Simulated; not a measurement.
# SNa2, PBE: a self-consistent calculation at fixed positions

Program: an electronic-structure code (development build), plane waves with its own PAW datasets. The cell is a known structure type with other elements put in, at an estimated volume. It was generated, and needn't be a real material.

## Input

Lengths are in Å, energies in eV and positions fractional. Keys for the starting density, mixing and convergence are left out.

```yaml
crystal:
  lattice:
    - [0.0, 3.214939, 3.214939]
    - [3.214939, 0.0, 3.214939]
    - [3.214939, 3.214939, 0.0]
  atoms:
    - { symbol: S, position: [0.0, 0.0, 0.0] }
    - { symbol: Na, position: [0.25, 0.25, 0.25] }
    - { symbol: Na, position: [0.75, 0.75, 0.75] }
kpoints:
  mp_grid: { grid: [5, 5, 5], shift: [0.0, 0.0, 0.0] }
magnetization:
  spin_polarized: false
scf:
  occupations: { method: fermi_dirac, width: 0.0896 }
  lower_state_search: "off"
hamiltonian:
  pseudopotentials: { kind: paw }
  xc: pbe
basis:
  ecutwfc: 420
```

## Result

- Free energy: -3878.1158 eV per cell, -1292.7053 eV per atom (its zero depends on the PAW datasets)
- Energy extrapolated to zero smearing: -3878.1158 eV per cell
- Valence electrons: 24
- k-points at the start of the run: 10
- Spin: not polarised

Electrons near each atom are the smooth valence density's integral over a sphere (radii in Å: S 1.32, Na 1.40). The spheres may overlap, only waves up to 11 Å⁻¹ are summed, and the values aren't ionic charges.

| Atom | Electrons |
|---|---|
| S 1 | 5.35 |
| Na 2 | 8.35 |
| Na 3 | 8.35 |

Long-wave Fourier components of the smooth valence density, as its integral over the cell times exp(-iG·r), in electrons:

| h k l | d, Å | Re | Im |
|---|---|---|---|
| 0 0 1 | 3.712 | 3.73 | 0.00 |
| 0 1 0 | 3.712 | 3.73 | 0.00 |
| 1 0 0 | 3.712 | 3.73 | 0.00 |
| 1 1 1 | 3.712 | 3.73 | 0.00 |
| 0 1 1 | 3.215 | -10.7 | 0.00 |
| 1 0 1 | 3.215 | -10.7 | 0.00 |
| 1 1 0 | 3.215 | -10.7 | 0.00 |
| 0 1 -1 | 2.273 | 12.9 | 0.00 |
| 1 0 -1 | 2.273 | 12.9 | 0.00 |
| 1 1 2 | 2.273 | 12.9 | 0.00 |
| 1 2 1 | 2.273 | 12.9 | 0.00 |
| 1 -1 0 | 2.273 | 12.9 | 0.00 |
| 2 1 1 | 2.273 | 12.9 | 0.00 |
| 0 1 2 | 1.939 | 0.59 | 0.00 |

This state isn't known to be the ground state.
